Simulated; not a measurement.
# Mn2V4O8, PBE: a self-consistent calculation at fixed positions

Program: an electronic-structure code (development build), plane waves with its own PAW datasets. The cell is strained, with displaced atoms. It was generated, and needn't be a real material.

## Input

Lengths are in Å, energies in eV and positions fractional. Keys for the starting density, mixing and convergence are left out.

```yaml
crystal:
  lattice:
    - [0.004822, 4.229628, 4.212187]
    - [4.231917, -0.028364, 4.245373]
    - [4.211098, 4.241996, -0.007546]
  atoms:
    - { symbol: Mn, position: [0.994179, 0.00103, 0.996662] }
    - { symbol: Mn, position: [0.252048, 0.246057, 0.252362] }
    - { symbol: V, position: [0.627155, 0.624394, 0.619331] }
    - { symbol: V, position: [0.129702, 0.621565, 0.620389] }
    - { symbol: V, position: [0.621101, 0.622228, 0.122164] }
    - { symbol: V, position: [0.623784, 0.122016, 0.629943] }
    - { symbol: O, position: [0.399416, 0.382123, 0.386734] }
    - { symbol: O, position: [0.410085, 0.870172, 0.861782] }
    - { symbol: O, position: [0.38863, 0.386432, 0.839412] }
    - { symbol: O, position: [0.85859, 0.418746, 0.864563] }
    - { symbol: O, position: [0.83339, 0.39046, 0.386079] }
    - { symbol: O, position: [0.858361, 0.864337, 0.857616] }
    - { symbol: O, position: [0.380943, 0.830708, 0.394866] }
    - { symbol: O, position: [0.85691, 0.87187, 0.420604] }
kpoints:
  mp_grid: { grid: [4, 4, 4], shift: [0.0, 0.0, 0.0] }
magnetization:
  spin_polarized: false
scf:
  occupations: { method: fermi_dirac }
  lower_state_search: "off"
hamiltonian:
  pseudopotentials: { kind: paw }
  xc: pbe
basis:
  ecutwfc: 420
```

## Result

- Free energy: -23989.5695 eV per cell, -1713.5407 eV per atom (its zero depends on the PAW datasets)
- Energy extrapolated to zero smearing: -23989.1751 eV per cell
- Valence electrons: 130
- k-points at the start of the run: 36
- Spin: not polarised

Electrons near each atom are the smooth valence density's integral over a sphere (radii in Å: Mn 1.40, V 1.40, O 0.95). The spheres may overlap, only waves up to 11 Å⁻¹ are summed, and the values aren't ionic charges.

| Atom | Electrons |
|---|---|
| Mn 1 | 14.50 |
| Mn 2 | 14.52 |
| V 3 | 12.83 |
| V 4 | 12.92 |
| V 5 | 12.95 |
| V 6 | 13.06 |
| O 7 | 5.75 |
| O 8 | 5.73 |
| O 9 | 5.72 |
| O 10 | 5.74 |
| O 11 | 5.73 |
| O 12 | 5.74 |
| O 13 | 5.74 |
| O 14 | 5.73 |

Long-wave Fourier components of the smooth valence density, as its integral over the cell times exp(-iG·r), in electrons:

| h k l | d, Å | Re | Im |
|---|---|---|---|
| 0 1 0 | 4.920 | -5.49 | 5.39 |
| 0 0 1 | 4.888 | -6.44 | 6.42 |
| 1 1 1 | 4.877 | -6.42 | -6.48 |
| 1 0 0 | 4.869 | -6.94 | 6.43 |
| 1 0 1 | 4.250 | -0.31 | 0.91 |
| 1 1 0 | 4.232 | 0.62 | 0.32 |
| 0 1 1 | 4.219 | -0.22 | 0.25 |
| 0 1 -1 | 3.013 | 21.8 | -1.35 |
| 1 -1 0 | 3.000 | 21.6 | -0.20 |
| 1 2 1 | 2.997 | 21.8 | 0.14 |
| 1 1 2 | 2.989 | 21.9 | -0.24 |
| 2 1 1 | 2.985 | 21.8 | 1.56 |
| 1 0 -1 | 2.979 | 21.6 | 0.21 |
| 1 -1 1 | 2.571 | 18.0 | -18.7 |

This state isn't known to be the ground state.
